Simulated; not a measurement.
# Na6La6B2Si2, a composed functional: a self-consistent calculation at fixed positions

Program: an electronic-structure code (development build), plane waves with its own PAW datasets. The cell is a known structure type with other elements put in, then strained and with its atoms displaced. It was generated, and needn't be a real material.

## Input

Lengths are in Å, energies in eV and positions fractional. Keys for the starting density, mixing and convergence are left out.

```yaml
crystal:
  lattice:
    - [8.143601, 0.008984, 0.100531]
    - [0.004252, 3.921388, -0.038989]
    - [-1.974539, -0.114069, 11.01801]
  atoms:
    - { symbol: Na, position: [0.644768, 0.7455, 0.596534] }
    - { symbol: Na, position: [0.35775, 0.255953, 0.407881] }
    - { symbol: La, position: [0.281541, 0.741048, 0.598509] }
    - { symbol: La, position: [0.718457, 0.252033, 0.401455] }
    - { symbol: Na, position: [0.090006, 0.247617, 0.125133] }
    - { symbol: Na, position: [0.907685, 0.744271, 0.875135] }
    - { symbol: La, position: [0.610072, 0.251559, 0.809093] }
    - { symbol: La, position: [0.38725, 0.751034, 0.189766] }
    - { symbol: Na, position: [0.020596, 0.246238, 0.633068] }
    - { symbol: Na, position: [0.977545, 0.743457, 0.363752] }
    - { symbol: La, position: [0.204826, 0.247964, 0.886335] }
    - { symbol: La, position: [0.797369, 0.755161, 0.113746] }
    - { symbol: B, position: [0.528262, 0.26093, 0.040962] }
    - { symbol: B, position: [0.47238, 0.751412, 0.96021] }
    - { symbol: Si, position: [0.392036, 0.751719, 0.815229] }
    - { symbol: Si, position: [0.605943, 0.248707, 0.185642] }
kpoints:
  mp_grid: { grid: [3, 5, 2], shift: [0.5, 0.5, 0.0] }
magnetization:
  spin_polarized: false
scf:
  occupations: { method: fermi_dirac }
  lower_state_search: "off"
hamiltonian:
  pseudopotentials: { kind: paw }
  xc: { exchange: r2scan, correlation: pbesol }
basis:
  ecutwfc: 500
```

## Result

- Free energy: -48177.2589 eV per cell, -3011.0787 eV per atom (its zero depends on the PAW datasets)
- Energy extrapolated to zero smearing: -48177.0989 eV per cell
- Valence electrons: 134
- k-points at the start of the run: 16
- Spin: not polarised

Electrons near each atom are the smooth valence density's integral over a sphere (radii in Å: Na 1.40, La 1.40, B 1.15, Si 1.40). The spheres may overlap, only waves up to 11 Å⁻¹ are summed, and the values aren't ionic charges.

| Atom | Electrons |
|---|---|
| Na 1 | 8.49 |
| Na 2 | 8.49 |
| La 3 | 8.51 |
| La 4 | 8.51 |
| Na 5 | 8.48 |
| Na 6 | 8.48 |
| La 7 | 8.46 |
| La 8 | 8.46 |
| Na 9 | 8.45 |
| Na 10 | 8.45 |
| La 11 | 8.44 |
| La 12 | 8.43 |
| B 13 | 3.09 |
| B 14 | 3.09 |
| Si 15 | 4.71 |
| Si 16 | 4.71 |

Long-wave Fourier components of the smooth valence density, as its integral over the cell times exp(-iG·r), in electrons:

| h k l | d, Å | Re | Im |
|---|---|---|---|
| 0 0 1 | 11.040 | 1.02 | 0.07 |
| 1 0 0 | 8.034 | -3.08 | 0.10 |
| 1 0 -1 | 7.072 | -0.68 | 0.29 |
| 1 0 1 | 6.041 | 4.37 | -0.39 |
| 0 0 2 | 5.520 | 0.20 | -0.29 |
| 1 0 -2 | 4.944 | 3.78 | -0.14 |
| 1 0 2 | 4.236 | -1.55 | -0.44 |
| 2 0 0 | 4.017 | 2.91 | 0.48 |
| 2 0 -1 | 3.991 | -5.78 | 0.29 |
| 0 1 0 | 3.921 | -1.01 | -0.02 |
| 0 1 -1 | 3.718 | 1.76 | 0.40 |
| 0 0 3 | 3.680 | -8.50 | 0.16 |
| 0 1 1 | 3.671 | -0.33 | 0.16 |
| 2 0 1 | 3.590 | 11.5 | -0.32 |

This state isn't known to be the ground state.
